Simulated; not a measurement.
# Hf3Ni3Sn3, PBEsol: a self-consistent calculation at fixed positions

Program: an electronic-structure code (development build), plane waves with its own PAW datasets. The cell is a known structure type with other elements put in, at an estimated volume. It was generated, and needn't be a real material.

## Input

Lengths are in Å, energies in eV and positions fractional. Keys for the starting density, mixing and convergence are left out.

```yaml
crystal:
  lattice:
    - [7.26973238, 0.0, 0.0]
    - [-3.63486669, 6.2957738, 0.0]
    - [0.0, 0.0, 3.63945206]
  atoms:
    - { symbol: Hf, position: [0.6, 0.0, 0.5] }
    - { symbol: Hf, position: [0.4, 0.4, 0.5] }
    - { symbol: Hf, position: [0.0, 0.6, 0.5] }
    - { symbol: Ni, position: [0.0, 0.0, 0.5], spin: 2.0 }
    - { symbol: Sn, position: [0.268, 0.0, 0.0] }
    - { symbol: Sn, position: [0.732, 0.732, 0.0] }
    - { symbol: Sn, position: [0.0, 0.268, 0.0] }
    - { symbol: Ni, position: [0.3333, 0.6667, 0.0], spin: -2.0 }
    - { symbol: Ni, position: [0.6667, 0.3333, 0.0], spin: -2.0 }
kpoints:
  mp_grid: { grid: [3, 3, 5], shift: [0.0, 0.0, 0.0] }
magnetization:
  spin_polarized: true
scf:
  occupations: { method: gaussian, width: 0.0123 }
hamiltonian:
  pseudopotentials: { kind: paw }
  xc: pbesol
basis:
  ecutwfc: 420
```

## Result

- Free energy: -82062.2011 eV per cell, -9118.0223 eV per atom (its zero depends on the PAW datasets)
- Energy extrapolated to zero smearing: -82062.2007 eV per cell
- Valence electrons: 174
- k-points at the start of the run: 12
- Spin: collinear
- Total spin moment of the cell: about -0.5 μB

Electrons near each atom are the smooth valence density's integral over a sphere (radii in Å: Hf 1.40, Ni 1.38, Sn 1.40). The spheres may overlap, only waves up to 11 Å⁻¹ are summed, and the values aren't ionic charges. The spin moments are the program's own, from other spheres that don't overlap.

| Atom | Electrons | Spin moment, μB |
|---|---|---|
| Hf 1 | 23.81 | -0.05 |
| Hf 2 | 23.81 | -0.05 |
| Hf 3 | 23.81 | -0.05 |
| Ni 4 | 17.78 | -0.01 |
| Sn 5 | 12.48 | 0.00 |
| Sn 6 | 12.48 | 0.00 |
| Sn 7 | 12.48 | 0.00 |
| Ni 8 | 17.70 | -0.08 |
| Ni 9 | 17.70 | -0.08 |

Long-wave Fourier components of the smooth valence density, as the integral over the cell of the density times exp(-iG·r), in electrons:

| h k l | d, Å | Re | Im |
|---|---|---|---|
| 0 1 0 | 6.296 | -5.06 | 0.00 |
| 1 0 0 | 6.296 | -5.06 | 0.00 |
| 1 -1 0 | 6.296 | -5.08 | 0.00 |
| 0 0 1 | 3.639 | -15.0 | 0.00 |
| 1 1 0 | 3.635 | 7.74 | 20.3 |
| 1 -2 0 | 3.635 | 7.74 | 20.3 |
| 2 -1 0 | 3.635 | 7.74 | -20.3 |
| 0 1 1 | 3.151 | -10.2 | 0.00 |
| 0 1 -1 | 3.151 | -10.2 | 0.00 |
| 1 0 1 | 3.151 | -10.2 | 0.00 |
| 1 0 -1 | 3.151 | -10.2 | 0.00 |
| 1 -1 1 | 3.151 | -10.3 | 0.00 |
| 1 -1 -1 | 3.151 | -10.3 | 0.00 |
| 0 2 0 | 3.148 | 20.8 | 0.00 |

This state isn't known to be the ground state.
